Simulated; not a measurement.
# Sr2VO3, HSE06: a self-consistent calculation at fixed positions

Program: an electronic-structure code (development build), plane waves with its own PAW datasets. The cell is a known structure type with other elements put in, at an estimated volume. It was generated, and needn't be a real material.

## Input

Lengths are in Å, energies in eV and positions fractional. Keys for the starting density, mixing and convergence are left out.

```yaml
crystal:
  lattice:
    - [0.0, 3.490844, 0.0]
    - [3.910455, 0.0, 0.0]
    - [1.955227, 1.745422, -6.323708]
  atoms:
    - { symbol: Sr, position: [0.355, 0.355, 0.29], spin: 0.0 }
    - { symbol: Sr, position: [0.645, 0.645, 0.71], spin: 0.0 }
    - { symbol: V, position: [0.0, 0.0, 0.0], spin: 2.0 }
    - { symbol: O, position: [0.0, 0.5, 0.0], spin: 0.0 }
    - { symbol: O, position: [0.16, 0.16, 0.68], spin: 0.0 }
    - { symbol: O, position: [0.84, 0.84, 0.32], spin: 0.0 }
kpoints:
  mp_grid: { grid: [5, 5, 3], shift: [0, 0, 0] }
magnetization:
  spin_polarized: true
scf:
  occupations: { method: fermi_dirac }
hamiltonian:
  pseudopotentials: { kind: paw }
  xc: hse06
basis:
  ecutwfc: 420
```

## Result

- Free energy: -11714.0061 eV per cell, -1952.3343 eV per atom (its zero depends on the PAW datasets)
- Energy extrapolated to zero smearing: -11713.9959 eV per cell
- Valence electrons: 51
- k-points at the start of the run: 38
- Spin: collinear
- Total spin moment of the cell: about 1.8 μB

Electrons near each atom are the smooth valence density's integral over a sphere (radii in Å: Sr 1.40, V 1.40, O 0.95). The spheres may overlap, only waves up to 11 Å⁻¹ are summed, and the values aren't ionic charges. The spin moments are the program's own, from other spheres that don't overlap.

| Atom | Electrons | Spin moment, μB |
|---|---|---|
| Sr 1 | 8.16 | 0.01 |
| Sr 2 | 8.16 | 0.01 |
| V 3 | 12.64 | 1.31 |
| O 4 | 5.81 | -0.03 |
| O 5 | 5.71 | 0.01 |
| O 6 | 5.71 | 0.01 |

Long-wave Fourier components of the smooth valence density, as its integral over the cell times exp(-iG·r), in electrons:

| h k l | d, Å | Re | Im |
|---|---|---|---|
| 0 0 1 | 6.324 | 8.29 | 0.00 |
| 0 1 0 | 3.736 | 2.80 | 0.00 |
| 0 1 1 | 3.736 | 2.80 | 0.00 |
| 1 0 0 | 3.365 | 12.4 | 0.00 |
| 1 0 1 | 3.365 | 12.4 | 0.00 |
| 0 0 2 | 3.162 | -1.48 | 0.00 |
| 0 1 2 | 2.867 | 2.90 | 0.00 |
| 0 1 -1 | 2.867 | 2.90 | 0.00 |
| 1 0 2 | 2.689 | 10.8 | 0.00 |
| 1 0 -1 | 2.689 | 10.8 | 0.00 |
| 1 1 1 | 2.604 | 19.3 | 0.00 |
| 1 -1 0 | 2.604 | 19.3 | 0.00 |
| 1 1 0 | 2.408 | -1.94 | 0.00 |
| 1 1 2 | 2.408 | -1.94 | 0.00 |

This state isn't known to be the ground state. A hybrid can settle in a wrong state on a partly filled d or f shell, so these values are doubtful.
